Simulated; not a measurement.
# Te4Ag8Tb4, PBE: a self-consistent calculation at fixed positions

Program: an electronic-structure code (development build), plane waves with its own PAW datasets. The cell is disordered. It was generated, and needn't be a real material.

## Input

Lengths are in Å, energies in eV and positions fractional. Keys for the starting density, mixing and convergence are left out.

```yaml
crystal:
  lattice:
    - [7.718734, -1.507877, -0.139]
    - [-0.78216, 8.132198, 0.72753]
    - [0.697811, -0.85731, 6.182305]
  atoms:
    - { symbol: Te, position: [0.208241, 0.170756, 0.140596] }
    - { symbol: Te, position: [0.469336, 0.350391, 0.41099] }
    - { symbol: Te, position: [0.454144, 0.995897, 0.343917] }
    - { symbol: Te, position: [0.033896, 0.510724, 0.382792] }
    - { symbol: Ag, position: [0.444902, 0.477865, 0.023225] }
    - { symbol: Ag, position: [0.851766, 0.107139, 0.046344] }
    - { symbol: Ag, position: [0.740043, 0.745795, 0.866296] }
    - { symbol: Ag, position: [0.390638, 0.654722, 0.404662] }
    - { symbol: Ag, position: [0.870701, 0.172273, 0.483972] }
    - { symbol: Ag, position: [0.776194, 0.46583, 0.115704] }
    - { symbol: Ag, position: [0.735258, 0.429684, 0.676923] }
    - { symbol: Ag, position: [0.544141, 0.179457, 0.960698] }
    - { symbol: Tb, position: [0.95097, 0.829202, 0.262476] }
    - { symbol: Tb, position: [0.354904, 0.803745, 0.929327] }
    - { symbol: Tb, position: [0.156723, 0.037747, 0.676954] }
    - { symbol: Tb, position: [0.096548, 0.41848, 0.816778] }
kpoints:
  mp_grid: { grid: [3, 3, 3], shift: [0.5, 0.0, 0.0] }
magnetization:
  spin_polarized: false
scf:
  occupations: { method: fermi_dirac }
  lower_state_search: "off"
hamiltonian:
  pseudopotentials: { kind: paw }
  xc: pbe
basis:
  ecutwfc: 420
```

## Result

- Free energy: -128399.3629 eV per cell, -8024.9602 eV per atom (its zero depends on the PAW datasets)
- Energy extrapolated to zero smearing: -128397.6561 eV per cell
- Valence electrons: 292
- k-points at the start of the run: 14
- Spin: not polarised

Electrons near each atom are the smooth valence density's integral over a sphere (radii in Å: Te 1.40, Ag 1.40, Tb 1.40). The spheres may overlap, only waves up to 11 Å⁻¹ are summed, and the values aren't ionic charges.

| Atom | Electrons |
|---|---|
| Te 1 | 14.28 |
| Te 2 | 14.26 |
| Te 3 | 14.23 |
| Te 4 | 14.27 |
| Ag 5 | 18.24 |
| Ag 6 | 18.10 |
| Ag 7 | 18.00 |
| Ag 8 | 18.13 |
| Ag 9 | 18.08 |
| Ag 10 | 18.20 |
| Ag 11 | 18.17 |
| Ag 12 | 18.21 |
| Tb 13 | 16.91 |
| Tb 14 | 16.89 |
| Tb 15 | 16.93 |
| Tb 16 | 16.93 |

Long-wave Fourier components of the smooth valence density, as its integral over the cell times exp(-iG·r), in electrons:

| h k l | d, Å | Re | Im |
|---|---|---|---|
| 0 1 0 | 7.859 | -17.5 | -28.5 |
| 1 0 0 | 7.497 | -5.09 | 10.9 |
| 1 -1 0 | 6.395 | 0.52 | -7.10 |
| 0 0 1 | 6.234 | 27.5 | -16.1 |
| 1 0 1 | 5.064 | -22.8 | 17.0 |
| 0 1 -1 | 4.948 | -0.42 | 4.79 |
| 0 1 1 | 4.823 | 4.28 | -5.02 |
| 1 1 0 | 4.794 | 24.0 | -21.0 |
| 1 -1 1 | 4.736 | 11.9 | -5.65 |
| 1 0 -1 | 4.562 | -12.0 | 8.47 |
| 1 -1 -1 | 4.234 | 15.6 | -3.03 |
| 1 -2 0 | 3.968 | 15.4 | -4.11 |
| 0 2 0 | 3.929 | 17.0 | -5.13 |
| 1 1 1 | 3.899 | 15.2 | -1.98 |

This state isn't known to be the ground state.
